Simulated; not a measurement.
# ReO5Sr2Zn, r2SCAN: a self-consistent calculation at fixed positions

Program: an electronic-structure code (development build), plane waves with its own PAW datasets. The cell is a crystal's, with a point defect. It was generated, and needn't be a real material.

## Input

Lengths are in Å, energies in eV and positions fractional. Keys for the starting density, mixing and convergence are left out.

```yaml
crystal:
  lattice:
    - [-0.140667, 5.429755, 0.013668]
    - [5.786007, -0.140667, -0.15395]
    - [2.933132, 2.634737, -4.003762]
  atoms:
    - { symbol: Re, position: [0.48379, 0.490732, 0.024148] }
    - { symbol: O, position: [0.313341, 0.286951, 0.468075] }
    - { symbol: O, position: [0.737475, 0.710691, 0.549921] }
    - { symbol: O, position: [0.195241, 0.234094, 0.067068] }
    - { symbol: O, position: [0.26789, 0.801293, 0.923805] }
    - { symbol: O, position: [0.760717, 0.711916, 0.017827] }
    - { symbol: Sr, position: [0.721357, 0.264757, 0.499982] }
    - { symbol: Sr, position: [0.298652, 0.780887, 0.450553] }
    - { symbol: Zn, position: [0.032484, 0.039998, 0.99102] }
kpoints:
  mp_grid: { grid: [4, 4, 5], shift: [0.5, 0.5, 0.0] }
magnetization:
  spin_polarized: true
scf:
  occupations: { method: cold, width: 0.0256 }
hamiltonian:
  pseudopotentials: { kind: paw }
  xc: r2scan
total_charge: -1
basis:
  ecutwfc: 500
```

## Result

- Free energy: -24151.8391 eV per cell, -2683.5377 eV per atom (its zero depends on the PAW datasets)
- Energy extrapolated to zero smearing: -24151.8391 eV per cell
- Valence electrons: 78
- k-points at the start of the run: 40
- Spin: collinear
- Total spin moment of the cell: about 2.0 μB

Electrons near each atom are the smooth valence density's integral over a sphere (radii in Å: Re 1.40, O 0.95, Sr 1.40, Zn 1.40). The spheres may overlap, only waves up to 11 Å⁻¹ are summed, and the values aren't ionic charges. The spin moments are the program's own, from other spheres that don't overlap.

| Atom | Electrons | Spin moment, μB |
|---|---|---|
| Re 1 | 14.80 | 0.71 |
| O 2 | 5.94 | 0.09 |
| O 3 | 5.81 | 0.05 |
| O 4 | 5.90 | 0.05 |
| O 5 | 5.74 | 0.10 |
| O 6 | 5.79 | 0.09 |
| Sr 7 | 8.18 | 0.00 |
| Sr 8 | 8.09 | 0.00 |
| Zn 9 | 12.21 | 0.01 |

Long-wave Fourier components of the smooth valence density, as its integral over the cell times exp(-iG·r), in electrons:

| h k l | d, Å | Re | Im |
|---|---|---|---|
| 0 1 1 | 4.779 | -3.48 | 4.70 |
| 0 1 0 | 4.537 | -2.30 | 1.67 |
| 1 0 0 | 4.471 | -5.41 | -7.34 |
| 1 0 1 | 4.458 | 2.30 | -5.74 |
| 1 -1 0 | 4.056 | 22.8 | -3.34 |
| 0 0 1 | 3.929 | 12.5 | -2.62 |
| 1 1 1 | 3.858 | 11.8 | -5.22 |
| 0 2 1 | 2.887 | 19.5 | -5.20 |
| 1 -1 -1 | 2.881 | 19.0 | 4.79 |
| 1 1 2 | 2.801 | 10.8 | 3.47 |
| 1 -1 1 | 2.767 | 20.1 | -1.47 |
| 2 0 1 | 2.712 | 17.7 | -6.39 |
| 1 1 0 | 2.707 | 10.5 | -7.08 |
| 1 -2 -1 | 2.509 | -5.21 | 4.53 |

This state isn't known to be the ground state.
